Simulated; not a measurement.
# Ce2In2Co10, r2SCAN: a self-consistent calculation at fixed positions

Program: an electronic-structure code (development build), plane waves with its own PAW datasets. The cell is a known structure type with other elements put in, at an estimated volume. It was generated, and needn't be a real material.

## Input

Lengths are in Å, energies in eV and positions fractional. Keys for the starting density, mixing and convergence are left out.

```yaml
crystal:
  lattice:
    - [4.908307, 0.0, 0.0]
    - [-2.454153, 4.250725, 0.0]
    - [-2.454153, 1.416908, 9.94274]
  atoms:
    - { symbol: Ce, position: [0.0, 0.0, 0.0] }
    - { symbol: Ce, position: [0.5, 0.5, 0.5] }
    - { symbol: In, position: [0.11026, 0.88974, 0.33078] }
    - { symbol: In, position: [0.88974, 0.11026, 0.66922] }
    - { symbol: Co, position: [0.33355, 0.66645, 0.00065] }
    - { symbol: Co, position: [0.66645, 0.33355, 0.99935] }
    - { symbol: Co, position: [0.19824, 0.80176, 0.59472] }
    - { symbol: Co, position: [0.80176, 0.19824, 0.40528] }
    - { symbol: Co, position: [0.56701, 0.43299, 0.20406] }
    - { symbol: Co, position: [0.56701, 0.92996, 0.20406] }
    - { symbol: Co, position: [0.07004, 0.43299, 0.20406] }
    - { symbol: Co, position: [0.43299, 0.56701, 0.79594] }
    - { symbol: Co, position: [0.92996, 0.56701, 0.79594] }
    - { symbol: Co, position: [0.43299, 0.07004, 0.79594] }
kpoints:
  mp_grid: { grid: [4, 4, 2], shift: [0.5, 0.5, 0.0] }
magnetization:
  spin_polarized: false
scf:
  occupations: { method: cold, width: 0.0559 }
  lower_state_search: standard
hamiltonian:
  pseudopotentials: { kind: paw }
  xc: r2scan
basis:
  ecutwfc: 500
```

## Result

- Free energy: -75715.9091 eV per cell, -5408.2792 eV per atom (its zero depends on the PAW datasets)
- Energy extrapolated to zero smearing: -75715.9097 eV per cell
- Valence electrons: 220
- k-points at the start of the run: 12
- Spin: not polarised

Electrons near each atom are the smooth valence density's integral over a sphere (radii in Å: Ce 1.40, In 1.40, Co 1.39). The spheres may overlap, only waves up to 11 Å⁻¹ are summed, and the values aren't ionic charges.

| Atom | Electrons |
|---|---|
| Ce 1 | 9.42 |
| Ce 2 | 9.34 |
| In 3 | 11.70 |
| In 4 | 11.70 |
| Co 5 | 16.93 |
| Co 6 | 16.93 |
| Co 7 | 16.68 |
| Co 8 | 16.68 |
| Co 9 | 16.94 |
| Co 10 | 16.94 |
| Co 11 | 16.94 |
| Co 12 | 16.94 |
| Co 13 | 16.94 |
| Co 14 | 16.94 |

Long-wave Fourier components of the smooth valence density, as its integral over the cell times exp(-iG·r), in electrons:

| h k l | d, Å | Re | Im |
|---|---|---|---|
| 0 0 1 | 9.943 | 21.9 | 0.00 |
| 0 0 2 | 4.971 | -29.0 | 0.00 |
| 1 0 0 | 4.208 | -17.1 | 0.00 |
| 1 -1 -1 | 4.208 | -17.1 | 0.00 |
| 0 1 0 | 4.208 | -17.1 | 0.00 |
| 1 0 -1 | 4.088 | -38.1 | 0.00 |
| 1 -1 0 | 4.088 | -38.1 | 0.00 |
| 0 1 1 | 4.088 | -38.1 | 0.00 |
| 1 0 1 | 3.693 | -7.77 | 0.00 |
| 1 -1 -2 | 3.693 | -7.76 | 0.00 |
| 0 1 -1 | 3.693 | -7.77 | 0.00 |
| 1 0 -2 | 3.462 | 12.6 | 0.00 |
| 1 -1 1 | 3.462 | 12.6 | 0.00 |
| 0 1 2 | 3.462 | 12.6 | 0.00 |

This state isn't known to be the ground state.
